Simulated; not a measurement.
# LaSe, r2SCAN with spin-orbit coupling: a self-consistent calculation at fixed positions

Program: an electronic-structure code (development build), plane waves with its own PAW datasets. The cell matches entry 1537354 of the Crystallography Open Database, at 1.049 times its volume per atom.

## Input

Lengths are in Å, energies in eV and positions fractional. Keys for the starting density, mixing and convergence are left out.

```yaml
crystal:
  lattice:
    - [0.0, 3.072404, 3.072404]
    - [3.072404, 0.0, 3.072404]
    - [3.072404, 3.072404, 0.0]
  atoms:
    - { symbol: La, position: [0.0, 0.0, 0.0] }
    - { symbol: Se, position: [0.5, 0.5, 0.5] }
kpoints:
  mp_grid: { grid: [5, 5, 5], shift: [0.0, 0.0, 0.0] }
magnetization:
  noncollinear: true
  spin_orbit: true
scf:
  occupations: { method: methfessel_paxton, width: 0.158 }
hamiltonian:
  pseudopotentials: { kind: paw_fr }
  xc: r2scan
basis:
  ecutwfc: 500
```

## Result

- Free energy: -11730.0279 eV per cell, -5865.0139 eV per atom (its zero depends on the PAW datasets)
- Energy extrapolated to zero smearing: -11730.0262 eV per cell
- Valence electrons: 27
- k-points at the start of the run: 10
- Spin: spinor wavefunctions, with every site's spin moment under 0.01 μB

Electrons near each atom are the smooth valence density's integral over a sphere (radii in Å: La 1.40, Se 1.40). The spheres may overlap, only waves up to 11 Å⁻¹ are summed, and the values aren't ionic charges.

| Atom | Electrons |
|---|---|
| La 1 | 8.14 |
| Se 2 | 15.18 |

Long-wave Fourier components of the smooth valence density, as its integral over the cell times exp(-iG·r), in electrons:

| h k l | d, Å | Re | Im |
|---|---|---|---|
| 0 0 1 | 3.548 | -6.97 | 0.00 |
| 0 1 0 | 3.548 | -6.97 | 0.00 |
| 1 0 0 | 3.548 | -6.97 | 0.00 |
| 1 1 1 | 3.548 | -6.97 | 0.00 |
| 0 1 1 | 3.072 | 15.2 | 0.00 |
| 1 0 1 | 3.072 | 15.2 | 0.00 |
| 1 1 0 | 3.072 | 15.2 | 0.00 |
| 0 1 -1 | 2.172 | 10.3 | 0.00 |
| 1 0 -1 | 2.172 | 10.3 | 0.00 |
| 1 1 2 | 2.172 | 10.3 | 0.00 |
| 1 2 1 | 2.172 | 10.3 | 0.00 |
| 1 -1 0 | 2.172 | 10.3 | 0.00 |
| 2 1 1 | 2.172 | 10.3 | 0.00 |
| 0 1 2 | 1.853 | -6.10 | 0.00 |

This state isn't known to be the ground state.
